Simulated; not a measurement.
# RhF6Cd, PBE +U: a self-consistent calculation at fixed positions

Program: an electronic-structure code (development build), plane waves with its own PAW datasets. The cell is a known structure type with other elements put in, at an estimated volume. It was generated, and needn't be a real material.

## Input

Lengths are in Å, energies in eV and positions fractional. Keys for the starting density, mixing and convergence are left out.

```yaml
crystal:
  lattice:
    - [2.55797, 4.430528, 0.0]
    - [-2.55797, 4.430528, 0.0]
    - [0.0, -2.953685, 4.73242]
  atoms:
    - { symbol: Rh, position: [0.0, 0.0, 0.0] }
    - { symbol: F, position: [0.234, 0.644, 0.745] }
    - { symbol: F, position: [0.867, 0.234, 0.745] }
    - { symbol: F, position: [0.644, 0.867, 0.745] }
    - { symbol: F, position: [0.766, 0.356, 0.255] }
    - { symbol: F, position: [0.133, 0.766, 0.255] }
    - { symbol: F, position: [0.356, 0.133, 0.255] }
    - { symbol: Cd, position: [0.5, 0.5, 0.5] }
kpoints:
  mp_grid: { grid: [4, 4, 4], shift: [0.0, 0.0, 0.5] }
magnetization:
  spin_polarized: true
scf:
  occupations: { method: gaussian, width: 0.2244 }
hamiltonian:
  pseudopotentials: { kind: paw }
  xc: pbe
  hubbard:
    projectors: all-electron-ortho-atomic
    sites:
      - { species: Rh, l: d, u_eff: 3.22 }
      - { species: F, l: p, u_eff: 0.0 }
    v: [{ species: [Rh, F], l: [d, p], v: 0.6, r_cut: 2.333 }]
total_charge: 1
basis:
  ecutwfc: 420
```

## Result

- Free energy: -19506.1977 eV per cell, -2438.2747 eV per atom (its zero depends on the PAW datasets)
- Energy extrapolated to zero smearing: -19506.1940 eV per cell
- Valence electrons: 78
- k-points at the start of the run: 32 (the crystal's symmetry wasn't imposed)
- Spin: collinear
- Total spin moment of the cell: about 2.0 μB

Electrons near each atom are the smooth valence density's integral over a sphere (radii in Å: Rh 1.40, F 0.96, Cd 1.40). The spheres may overlap, only waves up to 11 Å⁻¹ are summed, and the values aren't ionic charges. The spin moments are the program's own, from other spheres that don't overlap.

| Atom | Electrons | Spin moment, μB |
|---|---|---|
| Rh 1 | 16.48 | 1.02 |
| F 2 | 6.68 | 0.08 |
| F 3 | 6.67 | 0.12 |
| F 4 | 6.67 | 0.11 |
| F 5 | 6.68 | 0.08 |
| F 6 | 6.67 | 0.12 |
| F 7 | 6.67 | 0.11 |
| Cd 8 | 19.28 | 0.04 |

Long-wave Fourier components of the smooth valence density, as its integral over the cell times exp(-iG·r), in electrons:

| h k l | d, Å | Re | Im |
|---|---|---|---|
| 0 0 1 | 4.732 | -4.32 | 0.00 |
| 1 0 0 | 4.229 | -1.25 | 0.00 |
| 0 1 0 | 4.229 | -1.29 | 0.00 |
| 1 1 -1 | 4.229 | -1.26 | 0.00 |
| 1 0 -1 | 3.759 | 33.2 | 0.00 |
| 0 1 -1 | 3.759 | 33.3 | 0.00 |
| 1 1 0 | 3.759 | 33.3 | 0.00 |
| 1 0 1 | 2.770 | 16.8 | 0.00 |
| 0 1 1 | 2.770 | 16.7 | 0.00 |
| 1 1 -2 | 2.770 | 16.8 | 0.00 |
| 1 -1 0 | 2.558 | 7.72 | 0.00 |
| 2 1 -1 | 2.558 | 7.74 | 0.00 |
| 1 2 -1 | 2.558 | 7.70 | 0.00 |
| 1 0 -2 | 2.391 | -4.71 | 0.00 |

This state isn't known to be the ground state.
